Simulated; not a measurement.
# Se5K4, PBE: a self-consistent calculation at fixed positions

Program: an electronic-structure code (development build), plane waves with its own PAW datasets. The cell is a crystal's, with a point defect. It was generated, and needn't be a real material.

## Input

Lengths are in Å, energies in eV and positions fractional. Keys for the starting density, mixing and convergence are left out.

```yaml
crystal:
  lattice:
    - [4.081623, 5.175541, 0.032093]
    - [3.96587, -5.089995, -0.125963]
    - [0.094175, -0.117191, -7.639005]
  atoms:
    - { symbol: Se, position: [0.103953, 0.427102, 0.011235] }
    - { symbol: Se, position: [0.913813, 0.601841, 0.490808] }
    - { symbol: Se, position: [0.565861, 0.906246, 0.981643] }
    - { symbol: Se, position: [0.399093, 0.082349, 0.484461] }
    - { symbol: K, position: [0.562953, 0.383725, 0.144393] }
    - { symbol: K, position: [0.444682, 0.621234, 0.672969] }
    - { symbol: K, position: [0.103071, 0.91243, 0.876758] }
    - { symbol: K, position: [0.877594, 0.073902, 0.377309] }
    - { symbol: Se, position: [0.209952, 0.827001, 0.315753] }
kpoints:
  mp_grid: { grid: [3, 3, 3], shift: [0.0, 0.5, 0.5] }
magnetization:
  spin_polarized: false
scf:
  occupations: { method: fermi_dirac }
  lower_state_search: "off"
hamiltonian:
  pseudopotentials: { kind: paw }
  xc: pbe
basis:
  ecutwfc: 420
```

## Result

- Free energy: -33502.2441 eV per cell, -3722.4716 eV per atom (its zero depends on the PAW datasets)
- Energy extrapolated to zero smearing: -33502.1263 eV per cell
- Valence electrons: 116
- k-points at the start of the run: 14
- Spin: not polarised

Electrons near each atom are the smooth valence density's integral over a sphere (radii in Å: Se 1.40, K 1.40). The spheres may overlap, only waves up to 11 Å⁻¹ are summed, and the values aren't ionic charges.

| Atom | Electrons |
|---|---|
| Se 1 | 14.78 |
| Se 2 | 14.90 |
| Se 3 | 14.81 |
| Se 4 | 15.08 |
| K 5 | 7.83 |
| K 6 | 7.84 |
| K 7 | 7.83 |
| K 8 | 7.85 |
| Se 9 | 14.97 |

Long-wave Fourier components of the smooth valence density, as its integral over the cell times exp(-iG·r), in electrons:

| h k l | d, Å | Re | Im |
|---|---|---|---|
| 0 0 1 | 7.635 | -4.60 | -14.5 |
| 1 0 0 | 6.401 | 0.01 | -17.1 |
| 0 1 0 | 6.263 | 8.81 | 16.7 |
| 1 -1 0 | 5.130 | -23.8 | -10.4 |
| 0 1 1 | 4.935 | -8.52 | -9.62 |
| 1 0 1 | 4.905 | -7.42 | -5.47 |
| 1 0 -1 | 4.905 | -1.15 | 4.93 |
| 0 1 -1 | 4.754 | -2.29 | -0.36 |
| 1 -1 -1 | 4.321 | 13.4 | 25.7 |
| 1 -1 1 | 4.198 | -9.63 | 44.4 |
| 1 1 0 | 4.022 | -14.8 | -2.08 |
| 0 0 2 | 3.817 | 36.1 | 15.3 |
| 1 1 1 | 3.595 | -0.32 | -6.71 |
| 1 1 -1 | 3.523 | -6.24 | 10.9 |

This state isn't known to be the ground state.
